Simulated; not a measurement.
# Pd5Sr, PBE with spin-orbit coupling: a self-consistent calculation at fixed positions

Program: an electronic-structure code (development build), plane waves with its own PAW datasets. The cell is strained, with displaced atoms. It was generated, and needn't be a real material.

## Input

Lengths are in Å, energies in eV and positions fractional. Keys for the starting density, mixing and convergence are left out.

```yaml
crystal:
  lattice:
    - [2.72664, 4.656087, 0.016393]
    - [-2.715269, 4.649521, 0.082224]
    - [-0.053726, 0.046467, 4.392328]
  atoms:
    - { symbol: Pd, position: [0.337438, 0.325147, 0.002608], spin: 1, spin_axis: [-0.01223, 0.01058, 0.99987] }
    - { symbol: Pd, position: [0.657836, 0.673007, 0.002431], spin: 1, spin_axis: [-0.01223, 0.01058, 0.99987] }
    - { symbol: Pd, position: [0.503394, 0.504498, 0.499727], spin: 1, spin_axis: [-0.01223, 0.01058, 0.99987] }
    - { symbol: Pd, position: [0.515391, 0.996019, 0.497821], spin: 1, spin_axis: [-0.01223, 0.01058, 0.99987] }
    - { symbol: Pd, position: [0.995113, 0.495598, 0.48219], spin: 1, spin_axis: [-0.01223, 0.01058, 0.99987] }
    - { symbol: Sr, position: [0.012715, 0.00245, 0.996765] }
kpoints:
  mp_grid: { grid: [4, 4, 4], shift: [0.0, 0.0, 0.5] }
magnetization:
  noncollinear: true
  spin_orbit: true
scf:
  occupations: { method: fermi_dirac }
hamiltonian:
  pseudopotentials: { kind: paw_fr }
  xc: pbe
basis:
  ecutwfc: 420
```

## Result

- Free energy: -38421.4933 eV per cell, -6403.5822 eV per atom (its zero depends on the PAW datasets)
- Energy extrapolated to zero smearing: -38421.3927 eV per cell
- Valence electrons: 100
- k-points at the start of the run: 64
- Spin: spinor wavefunctions, with every site's spin moment under 0.01 μB

Electrons near each atom are the smooth valence density's integral over a sphere (radii in Å: Pd 1.40, Sr 1.40). The spheres may overlap, only waves up to 11 Å⁻¹ are summed, and the values aren't ionic charges.

| Atom | Electrons |
|---|---|
| Pd 1 | 17.32 |
| Pd 2 | 17.35 |
| Pd 3 | 17.36 |
| Pd 4 | 17.37 |
| Pd 5 | 17.35 |
| Sr 6 | 8.08 |

Long-wave Fourier components of the smooth valence density, as its integral over the cell times exp(-iG·r), in electrons:

| h k l | d, Å | Re | Im |
|---|---|---|---|
| 1 0 0 | 4.702 | -23.9 | 1.42 |
| 0 1 0 | 4.691 | -21.7 | 0.19 |
| 1 1 0 | 4.652 | -23.0 | -1.51 |
| 0 0 1 | 4.391 | -7.77 | -2.17 |
| 0 1 1 | 3.257 | 5.92 | 1.05 |
| 1 1 1 | 3.227 | 4.71 | 1.52 |
| 1 0 -1 | 3.226 | 4.10 | -1.55 |
| 1 0 1 | 3.193 | 4.15 | -3.27 |
| 1 1 -1 | 3.160 | 4.69 | -2.07 |
| 0 1 -1 | 3.156 | 5.81 | -1.94 |
| 1 -1 0 | 2.720 | 14.6 | 1.27 |
| 2 1 0 | 2.698 | 14.3 | -1.89 |
| 1 2 0 | 2.691 | 14.4 | 2.35 |
| 2 0 0 | 2.351 | 22.6 | -2.31 |

This state isn't known to be the ground state.
